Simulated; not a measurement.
# B2In4Si2Li, r2SCAN: a self-consistent calculation at fixed positions

Program: an electronic-structure code (development build), plane waves with its own PAW datasets. The cell is a known structure type with other elements put in, at an estimated volume. It was generated, and needn't be a real material.

## Input

Lengths are in Å, energies in eV and positions fractional. Keys for the starting density, mixing and convergence are left out.

```yaml
crystal:
  lattice:
    - [4.040012, 0.0, 0.0]
    - [2.020006, -10.263923, 0.0]
    - [0.0, 0.0, -4.258471]
  atoms:
    - { symbol: B, position: [0.16537, 0.66926, 0.0] }
    - { symbol: B, position: [0.83463, 0.33074, 0.0] }
    - { symbol: In, position: [0.05651, 0.88698, 0.5] }
    - { symbol: In, position: [0.94349, 0.11302, 0.5] }
    - { symbol: In, position: [0.4433, 0.1134, 0.0] }
    - { symbol: In, position: [0.5567, 0.8866, 0.0] }
    - { symbol: Si, position: [0.28647, 0.42706, 0.5] }
    - { symbol: Si, position: [0.71353, 0.57294, 0.5] }
    - { symbol: Li, position: [0.0, 0.0, 0.0] }
kpoints:
  mp_grid: { grid: [5, 2, 4], shift: [0.0, 0.5, 0.5] }
magnetization:
  spin_polarized: false
scf:
  occupations: { method: fermi_dirac }
  lower_state_search: "off"
hamiltonian:
  pseudopotentials: { kind: paw }
  xc: r2scan
basis:
  ecutwfc: 500
```

## Result

- Free energy: -24228.6008 eV per cell, -2692.0668 eV per atom (its zero depends on the PAW datasets)
- Energy extrapolated to zero smearing: -24228.5457 eV per cell
- Valence electrons: 69
- k-points at the start of the run: 10
- Spin: not polarised

Electrons near each atom are the smooth valence density's integral over a sphere (radii in Å: B 1.15, In 1.40, Si 1.40, Li 1.40). The spheres may overlap, only waves up to 11 Å⁻¹ are summed, and the values aren't ionic charges.

| Atom | Electrons |
|---|---|
| B 1 | 1.98 |
| B 2 | 1.98 |
| In 3 | 11.81 |
| In 4 | 11.81 |
| In 5 | 11.83 |
| In 6 | 11.83 |
| Si 7 | 2.85 |
| Si 8 | 2.85 |
| Li 9 | 4.26 |

Long-wave Fourier components of the smooth valence density, as its integral over the cell times exp(-iG·r), in electrons:

| h k l | d, Å | Re | Im |
|---|---|---|---|
| 0 1 0 | 10.264 | 30.9 | 0.00 |
| 0 2 0 | 5.132 | 9.46 | 0.00 |
| 0 0 1 | 4.258 | 2.11 | 0.00 |
| 1 0 0 | 3.964 | 3.25 | 0.00 |
| 1 1 0 | 3.964 | 3.25 | 0.00 |
| 0 1 1 | 3.933 | 3.76 | 0.00 |
| 0 1 -1 | 3.933 | 3.76 | 0.00 |
| 1 2 0 | 3.479 | 0.89 | 0.00 |
| 1 -1 0 | 3.479 | 0.90 | 0.00 |
| 0 3 0 | 3.421 | -13.2 | 0.00 |
| 0 2 1 | 3.277 | -1.10 | 0.00 |
| 0 2 -1 | 3.277 | -1.10 | 0.00 |
| 1 0 1 | 2.901 | -24.0 | 0.00 |
| 1 0 -1 | 2.901 | -24.0 | 0.00 |

This state isn't known to be the ground state.
